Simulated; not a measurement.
# BaMoP2O8, r2SCAN: a self-consistent calculation at fixed positions

Program: an electronic-structure code (development build), plane waves with its own PAW datasets. The cell is strained, with displaced atoms. It was generated, and needn't be a real material.

## Input

Lengths are in Å, energies in eV and positions fractional. Keys for the starting density, mixing and convergence are left out.

```yaml
crystal:
  lattice:
    - [3.975571, 2.482785, 0.045784]
    - [4.056037, -2.60802, -0.028736]
    - [0.620644, -0.119948, -7.366411]
  atoms:
    - { symbol: Ba, position: [0.983243, 0.010311, 0.992849] }
    - { symbol: Mo, position: [0.011363, 0.990995, 0.506225] }
    - { symbol: P, position: [0.625621, 0.626713, 0.715883] }
    - { symbol: P, position: [0.378741, 0.386995, 0.282239] }
    - { symbol: O, position: [0.297943, 0.754253, 0.690064] }
    - { symbol: O, position: [0.216251, 0.730644, 0.310962] }
    - { symbol: O, position: [0.711183, 0.254358, 0.320103] }
    - { symbol: O, position: [0.784302, 0.278149, 0.681091] }
    - { symbol: O, position: [0.751312, 0.760241, 0.569309] }
    - { symbol: O, position: [0.235248, 0.249235, 0.43709] }
    - { symbol: O, position: [0.706693, 0.685614, 0.892197] }
    - { symbol: O, position: [0.323885, 0.300334, 0.123023] }
kpoints:
  mp_grid: { grid: [4, 4, 3], shift: [0.0, 0.5, 0.0] }
magnetization:
  spin_polarized: false
scf:
  occupations: { method: fermi_dirac, width: 0.046 }
  lower_state_search: "off"
hamiltonian:
  pseudopotentials: { kind: paw }
  xc: r2scan
basis:
  ecutwfc: 500
```

## Result

- Free energy: -17005.0976 eV per cell, -1417.0915 eV per atom (its zero depends on the PAW datasets)
- Energy extrapolated to zero smearing: -17005.0642 eV per cell
- Valence electrons: 82
- k-points at the start of the run: 24
- Spin: not polarised

Electrons near each atom are the smooth valence density's integral over a sphere (radii in Å: Ba 1.40, Mo 1.40, P 1.39, O 0.95). The spheres may overlap, only waves up to 11 Å⁻¹ are summed, and the values aren't ionic charges.

| Atom | Electrons |
|---|---|
| Ba 1 | 7.39 |
| Mo 2 | 13.61 |
| P 3 | 11.50 |
| P 4 | 11.52 |
| O 5 | 6.21 |
| O 6 | 6.05 |
| O 7 | 6.13 |
| O 8 | 6.04 |
| O 9 | 6.11 |
| O 10 | 6.00 |
| O 11 | 6.01 |
| O 12 | 6.14 |

Long-wave Fourier components of the smooth valence density, as the integral over the cell of the density times exp(-iG·r), in electrons:

| h k l | d, Å | Re | Im |
|---|---|---|---|
| 0 0 1 | 7.365 | -17.0 | 0.62 |
| 0 1 0 | 4.350 | 6.73 | 0.18 |
| 1 0 0 | 4.238 | 7.72 | 0.43 |
| 1 1 0 | 4.001 | 16.4 | -0.52 |
| 0 1 1 | 3.865 | -19.9 | 0.63 |
| 1 0 1 | 3.703 | -20.0 | 2.09 |
| 0 0 2 | 3.683 | 3.90 | -0.63 |
| 1 0 -1 | 3.645 | 6.83 | 0.27 |
| 1 1 1 | 3.642 | 5.72 | 0.84 |
| 0 1 -1 | 3.637 | 7.36 | -0.74 |
| 1 1 -1 | 3.402 | -21.4 | 0.88 |
| 0 1 2 | 2.912 | 12.2 | -0.90 |
| 1 1 2 | 2.826 | -6.63 | -0.07 |
| 1 0 2 | 2.805 | 11.0 | 1.83 |

This state isn't known to be the ground state.
